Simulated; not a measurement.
# MnPd2Sn, a composed functional: a self-consistent calculation at fixed positions

Program: an electronic-structure code (development build), plane waves with its own PAW datasets. The cell is a known structure type with other elements put in, then strained and with its atoms displaced. It was generated, and needn't be a real material.

## Input

Lengths are in Å, energies in eV and positions fractional. Keys for the starting density, mixing and convergence are left out.

```yaml
crystal:
  lattice:
    - [0.008066, 3.152661, 3.122399]
    - [3.171928, -6.3e-05, 3.130528]
    - [3.205814, 3.194677, -0.033949]
  atoms:
    - { symbol: Mn, position: [0.503262, 0.487864, 0.494535] }
    - { symbol: Pd, position: [0.242281, 0.268423, 0.229587] }
    - { symbol: Pd, position: [0.762231, 0.748774, 0.739342] }
    - { symbol: Sn, position: [0.992023, 0.988435, 0.003086] }
kpoints:
  mp_grid: { grid: [5, 5, 5], shift: [0.0, 0.0, 0.0] }
magnetization:
  spin_polarized: false
scf:
  occupations: { method: fermi_dirac }
  lower_state_search: "off"
hamiltonian:
  pseudopotentials: { kind: paw }
  xc: { exchange: { rpw86: 0.46, rpbe: 0.54 }, correlation: pbe }
basis:
  ecutwfc: 420
```

## Result

- Free energy: -23958.8533 eV per cell, -5989.7133 eV per atom (its zero depends on the PAW datasets)
- Energy extrapolated to zero smearing: -23958.7054 eV per cell
- Valence electrons: 65
- k-points at the start of the run: 63
- Spin: not polarised

Electrons near each atom are the smooth valence density's integral over a sphere (radii in Å: Mn 1.40, Pd 1.40, Sn 1.40). The spheres may overlap, only waves up to 11 Å⁻¹ are summed, and the values aren't ionic charges.

| Atom | Electrons |
|---|---|
| Mn 1 | 14.33 |
| Pd 2 | 17.43 |
| Pd 3 | 17.42 |
| Sn 4 | 12.42 |

Long-wave Fourier components of the smooth valence density, as its integral over the cell times exp(-iG·r), in electrons:

| h k l | d, Å | Re | Im |
|---|---|---|---|
| 0 0 1 | 3.699 | -1.28 | -0.51 |
| 0 1 0 | 3.647 | -3.76 | -0.10 |
| 1 1 1 | 3.647 | -2.97 | -0.09 |
| 1 0 0 | 3.635 | -0.47 | 0.69 |
| 0 1 1 | 3.185 | -5.13 | 0.59 |
| 1 0 1 | 3.173 | -4.88 | -1.62 |
| 1 1 0 | 3.143 | -5.05 | 3.31 |
| 1 1 2 | 2.263 | 31.8 | 3.77 |
| 0 1 -1 | 2.248 | 31.5 | -1.71 |
| 1 0 -1 | 2.246 | 31.6 | -1.98 |
| 1 -1 0 | 2.233 | 31.4 | -0.26 |
| 1 2 1 | 2.228 | 31.2 | 1.99 |
| 2 1 1 | 2.219 | 31.1 | 1.74 |
| 0 1 2 | 1.931 | -2.18 | -0.87 |

This state isn't known to be the ground state.
